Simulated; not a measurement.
# KSn, r2SCAN with spin-orbit coupling: a self-consistent calculation at fixed positions

Program: an electronic-structure code (development build), plane waves with its own PAW datasets. The cell is a crystal's, with a point defect. It was generated, and needn't be a real material.

## Input

Lengths are in Å, energies in eV and positions fractional. Keys for the starting density, mixing and convergence are left out.

```yaml
crystal:
  lattice:
    - [-0.002003, 3.184865, 3.202697]
    - [3.15257, 0.001447, 3.199248]
    - [3.150699, 3.179545, 0.003318]
  atoms:
    - { symbol: K, position: [0.992964, 0.978841, 0.941954] }
    - { symbol: Sn, position: [0.427235, 0.558614, 0.480813] }
kpoints:
  mp_grid: { grid: [5, 5, 5], shift: [0.5, 0.0, 0.5] }
magnetization:
  noncollinear: true
  spin_orbit: true
scf:
  occupations: { method: fermi_dirac }
hamiltonian:
  pseudopotentials: { kind: paw_fr }
  xc: r2scan
basis:
  ecutwfc: 500
```

## Result

- Free energy: -7568.7058 eV per cell, -3784.3529 eV per atom (its zero depends on the PAW datasets)
- Energy extrapolated to zero smearing: -7568.6768 eV per cell
- Valence electrons: 23
- k-points at the start of the run: 63
- Spin: spinor wavefunctions, with every site's spin moment under 0.01 μB

Electrons near each atom are the smooth valence density's integral over a sphere (radii in Å: K 1.40, Sn 1.40). The spheres may overlap, only waves up to 11 Å⁻¹ are summed, and the values aren't ionic charges.

| Atom | Electrons |
|---|---|
| K 1 | 7.99 |
| Sn 2 | 12.17 |

Long-wave Fourier components of the smooth valence density, as its integral over the cell times exp(-iG·r), in electrons:

| h k l | d, Å | Re | Im |
|---|---|---|---|
| 1 0 0 | 3.673 | -2.62 | -3.92 |
| 1 1 1 | 3.670 | -4.22 | 1.06 |
| 0 1 0 | 3.668 | -3.00 | 4.18 |
| 0 0 1 | 3.665 | -3.90 | 0.96 |
| 1 1 0 | 3.199 | 13.7 | 1.68 |
| 1 0 1 | 3.182 | 11.9 | 6.73 |
| 0 1 1 | 3.153 | 12.8 | 0.36 |
| 2 1 1 | 2.258 | 7.82 | 5.78 |
| 0 1 -1 | 2.253 | 8.89 | -3.68 |
| 1 0 -1 | 2.246 | 9.14 | 0.86 |
| 1 2 1 | 2.245 | 8.78 | 1.30 |
| 1 -1 0 | 2.241 | 7.68 | 4.12 |
| 1 1 2 | 2.238 | 7.93 | 4.79 |
| 2 1 0 | 1.927 | -1.53 | -1.97 |

This state isn't known to be the ground state.
